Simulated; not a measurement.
# LuNaS2Cd2H4O4, r2SCAN: a self-consistent calculation at fixed positions

Program: an electronic-structure code (development build), plane waves with its own PAW datasets. The cell is a stack of two films. It was generated, and needn't be a real material.

## Input

Lengths are in Å, energies in eV and positions fractional. Keys for the starting density, mixing and convergence are left out.

```yaml
crystal:
  lattice:
    - [3.681078, -0.034977, 0.035489]
    - [-1.116838, 6.141119, -0.18141]
    - [0.085037, -0.241872, 9.090094]
  atoms:
    - { symbol: Lu, position: [0.604642, 0.668561, 0.147868] }
    - { symbol: Na, position: [0.354169, 0.121764, 0.387257] }
    - { symbol: S, position: [0.311561, 0.905415, 0.046631] }
    - { symbol: S, position: [0.014222, 0.411202, 0.274951] }
    - { symbol: Cd, position: [0.68903, 0.165831, 0.669906] }
    - { symbol: Cd, position: [0.180307, 0.672828, 0.875039] }
    - { symbol: H, position: [0.221925, 0.183183, 0.849777] }
    - { symbol: H, position: [0.689369, 0.710126, 0.687747] }
    - { symbol: H, position: [0.540987, 0.671662, 0.511456] }
    - { symbol: O, position: [0.207159, 0.299456, 0.51551] }
    - { symbol: O, position: [0.176134, 0.064002, 0.795086] }
    - { symbol: O, position: [0.698655, 0.555923, 0.740061] }
    - { symbol: H, position: [0.937046, 0.835863, 0.53136] }
    - { symbol: O, position: [0.686256, 0.876558, 0.531994] }
kpoints:
  mp_grid: { grid: [5, 3, 2], shift: [0.5, 0.5, 0.5] }
magnetization:
  spin_polarized: false
scf:
  occupations: { method: gaussian, width: 0.2335 }
  lower_state_search: "off"
hamiltonian:
  pseudopotentials: { kind: paw }
  xc: r2scan
basis:
  ecutwfc: 500
```

## Result

- Free energy: -36914.8539 eV per cell, -2636.7753 eV per atom (its zero depends on the PAW datasets)
- Energy extrapolated to zero smearing: -36914.8068 eV per cell
- Valence electrons: 114
- k-points at the start of the run: 15
- Spin: not polarised

Electrons near each atom are the smooth valence density's integral over a sphere (radii in Å: Lu 1.40, Na 1.40, S 1.32, Cd 1.40, H 0.66, O 0.95). The spheres may overlap, only waves up to 11 Å⁻¹ are summed, and the values aren't ionic charges.

| Atom | Electrons |
|---|---|
| Lu 1 | 23.05 |
| Na 2 | 9.22 |
| S 3 | 5.86 |
| S 4 | 5.24 |
| Cd 5 | 18.70 |
| Cd 6 | 19.08 |
| H 7 | 1.39 |
| H 8 | 0.79 |
| H 9 | 0.51 |
| O 10 | 5.56 |
| O 11 | 5.95 |
| O 12 | 5.69 |
| H 13 | 0.96 |
| O 14 | 5.81 |

Long-wave Fourier components of the smooth valence density, as its integral over the cell times exp(-iG·r), in electrons:

| h k l | d, Å | Re | Im |
|---|---|---|---|
| 0 0 1 | 9.079 | 4.44 | 13.4 |
| 0 1 0 | 6.124 | -2.29 | 13.7 |
| 0 1 -1 | 5.209 | -27.7 | 25.1 |
| 0 1 1 | 4.954 | -4.39 | 44.5 |
| 0 0 2 | 4.539 | -12.9 | -12.1 |
| 0 1 -2 | 3.745 | 6.36 | 3.92 |
| 1 0 0 | 3.615 | -16.4 | 2.82 |
| 0 1 2 | 3.556 | 8.08 | 4.51 |
| 1 -1 0 | 3.406 | -1.92 | 3.45 |
| 1 0 1 | 3.369 | 2.05 | 1.75 |
| 1 0 -1 | 3.349 | 0.57 | -21.0 |
| 1 -1 1 | 3.230 | 4.10 | -24.9 |
| 1 -1 -1 | 3.149 | -7.11 | 23.6 |
| 0 2 0 | 3.062 | -19.2 | -39.5 |

This state isn't known to be the ground state.
